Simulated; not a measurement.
# F6Pt2MnK, r2SCAN: a self-consistent calculation at fixed positions

Program: an electronic-structure code (development build), plane waves with its own PAW datasets. The cell is a known structure type with other elements put in, then strained and with its atoms displaced. It was generated, and needn't be a real material.

## Input

Lengths are in Å, energies in eV and positions fractional. Keys for the starting density, mixing and convergence are left out.

```yaml
crystal:
  lattice:
    - [0.041447, 5.542884, -0.024302]
    - [5.464867, 0.041447, -0.016047]
    - [2.76492, 2.80998, -4.0212]
  atoms:
    - { symbol: F, position: [0.214681, 0.222113, 0.566714] }
    - { symbol: F, position: [0.790843, 0.781092, 0.433078] }
    - { symbol: F, position: [0.207513, 0.210008, 0.000675] }
    - { symbol: F, position: [0.209442, 0.792315, 0.997057] }
    - { symbol: F, position: [0.794831, 0.793554, 0.997456] }
    - { symbol: F, position: [0.786473, 0.207649, 0.998476] }
    - { symbol: Pt, position: [0.250518, 0.757771, 0.492378] }
    - { symbol: Pt, position: [0.76117, 0.25609, 0.497875] }
    - { symbol: Mn, position: [0.995583, 0.998077, 0.99871] }
    - { symbol: K, position: [0.496358, 0.497886, 0.998513] }
kpoints:
  mp_grid: { grid: [4, 4, 5], shift: [0.0, 0.0, 0.0] }
magnetization:
  spin_polarized: false
scf:
  occupations: { method: methfessel_paxton, width: 0.1507 }
  lower_state_search: "off"
hamiltonian:
  pseudopotentials: { kind: paw }
  xc: r2scan
basis:
  ecutwfc: 500
```

## Result

- Free energy: -35368.7938 eV per cell, -3536.8794 eV per atom (its zero depends on the PAW datasets)
- Energy extrapolated to zero smearing: -35368.7910 eV per cell
- Valence electrons: 102
- k-points at the start of the run: 42
- Spin: not polarised

Electrons near each atom are the smooth valence density's integral over a sphere (radii in Å: F 0.96, Pt 1.40, Mn 1.40, K 1.40). The spheres may overlap, only waves up to 11 Å⁻¹ are summed, and the values aren't ionic charges.

| Atom | Electrons |
|---|---|
| F 1 | 6.80 |
| F 2 | 6.79 |
| F 3 | 6.84 |
| F 4 | 6.88 |
| F 5 | 6.90 |
| F 6 | 6.89 |
| Pt 7 | 16.56 |
| Pt 8 | 16.56 |
| Mn 9 | 20.14 |
| K 10 | 8.21 |

Long-wave Fourier components of the smooth valence density, as its integral over the cell times exp(-iG·r), in electrons:

| h k l | d, Å | Re | Im |
|---|---|---|---|
| 1 0 1 | 4.575 | 12.7 | 0.25 |
| 1 0 0 | 4.537 | 15.9 | 0.09 |
| 0 1 1 | 4.525 | 15.2 | 0.07 |
| 0 1 0 | 4.500 | 14.5 | -0.03 |
| 0 0 1 | 4.001 | 4.47 | -0.43 |
| 1 1 1 | 3.921 | 5.16 | 2.28 |
| 1 -1 0 | 3.862 | 5.06 | -0.12 |
| 1 1 2 | 2.815 | 26.9 | 1.16 |
| 1 1 0 | 2.786 | 26.7 | -0.52 |
| 1 -1 1 | 2.781 | 26.4 | 1.01 |
| 1 -1 -1 | 2.776 | 26.7 | -0.35 |
| 2 0 1 | 2.771 | 26.9 | -0.64 |
| 0 2 1 | 2.732 | 26.7 | -0.84 |
| 1 0 2 | 2.412 | 5.36 | 0.43 |

This state isn't known to be the ground state.
